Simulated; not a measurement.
# Ni5RhMnO8, a composed functional +U: a self-consistent calculation at fixed positions

Program: an electronic-structure code (development build), plane waves with its own PAW datasets. The cell is a crystal's, with a point defect. It was generated, and needn't be a real material.

## Input

Lengths are in Å, energies in eV and positions fractional. Keys for the starting density, mixing and convergence are left out.

```yaml
crystal:
  lattice:
    - [0.009016, 4.209097, 4.185918]
    - [4.332763, -0.034837, 4.229772]
    - [4.305434, 4.225621, -0.007508]
  atoms:
    - { symbol: Ni, position: [0.517037, 0.024211, 0.977346] }
    - { symbol: Ni, position: [0.498644, 0.012334, 0.486456] }
    - { symbol: Ni, position: [0.004028, 0.493059, 0.492692] }
    - { symbol: Rh, position: [0.991302, 0.495344, 0.009511] }
    - { symbol: Ni, position: [0.500416, 0.519723, 0.994308] }
    - { symbol: Ni, position: [0.990196, 0.002922, 0.501829] }
    - { symbol: Mn, position: [0.984198, 0.990052, 0.039849] }
    - { symbol: O, position: [0.244157, 0.242084, 0.255618] }
    - { symbol: O, position: [0.767333, 0.756981, 0.735053] }
    - { symbol: O, position: [0.779949, 0.245079, 0.230743] }
    - { symbol: O, position: [0.223705, 0.785038, 0.222086] }
    - { symbol: O, position: [0.225174, 0.793939, 0.761724] }
    - { symbol: O, position: [0.792515, 0.210899, 0.772206] }
    - { symbol: O, position: [0.239762, 0.239158, 0.750818] }
    - { symbol: O, position: [0.766224, 0.768352, 0.24981] }
kpoints:
  mp_grid: { grid: [4, 4, 4], shift: [0.5, 0.5, 0.5] }
magnetization:
  spin_polarized: false
scf:
  occupations: { method: fermi_dirac }
  lower_state_search: "off"
hamiltonian:
  pseudopotentials: { kind: paw }
  xc: { exchange: pbe, correlation: pbe }
  hubbard:
    projectors: all-electron-ortho-atomic
    sites:
      - { species: Mn, l: d, u_eff: 3.88 }
      - { species: Ni, l: d, u_eff: 6.51 }
basis:
  ecutwfc: 420
```

## Result

- Free energy: -44009.8980 eV per cell, -2933.9932 eV per atom (its zero depends on the PAW datasets)
- Energy extrapolated to zero smearing: -44009.8138 eV per cell
- Valence electrons: 170
- k-points at the start of the run: 32
- Spin: not polarised

Electrons near each atom are the smooth valence density's integral over a sphere (radii in Å: Ni 1.38, Rh 1.40, Mn 1.40, O 0.95). The spheres may overlap, only waves up to 11 Å⁻¹ are summed, and the values aren't ionic charges.

| Atom | Electrons |
|---|---|
| Ni 1 | 17.52 |
| Ni 2 | 17.54 |
| Ni 3 | 17.57 |
| Rh 4 | 16.31 |
| Ni 5 | 17.35 |
| Ni 6 | 17.79 |
| Mn 7 | 15.82 |
| O 8 | 5.64 |
| O 9 | 5.63 |
| O 10 | 5.71 |
| O 11 | 5.68 |
| O 12 | 5.60 |
| O 13 | 5.66 |
| O 14 | 5.60 |
| O 15 | 5.68 |

Eigenvalues of the Hubbard occupation matrices (for one spin):

- Ni 1 3d: 0.31 0.97 0.99 0.99 1.00
- Ni 2 3d: 0.32 0.95 0.99 1.00 1.00
- Ni 3 3d: 0.30 0.96 0.99 1.00 1.00
- Ni 5 3d: 0.34 0.96 0.99 0.99 1.00
- Ni 6 3d: 0.33 0.93 0.99 0.99 1.00
- Mn 7 3d: 0.17 0.27 0.33 0.95 0.96

Long-wave Fourier components of the smooth valence density, as its integral over the cell times exp(-iG·r), in electrons:

| h k l | d, Å | Re | Im |
|---|---|---|---|
| 0 1 0 | 4.952 | 20.1 | -2.46 |
| 0 0 1 | 4.910 | 12.3 | -2.94 |
| 1 1 1 | 4.897 | 18.2 | -0.46 |
| 1 0 0 | 4.884 | 16.5 | 3.94 |
| 0 1 1 | 4.314 | -16.3 | 1.77 |
| 1 0 1 | 4.234 | -20.2 | -2.33 |
| 1 1 0 | 4.211 | -15.7 | 3.24 |
| 1 -1 0 | 3.029 | -12.6 | 1.33 |
| 1 2 1 | 3.026 | -18.1 | 6.91 |
| 1 1 2 | 3.016 | -13.8 | -6.10 |
| 0 1 -1 | 3.004 | -13.9 | 1.40 |
| 1 0 -1 | 3.001 | -19.5 | 6.88 |
| 2 1 1 | 2.968 | -13.1 | -3.91 |
| 0 2 1 | 2.603 | 6.23 | -5.32 |

This state isn't known to be the ground state.
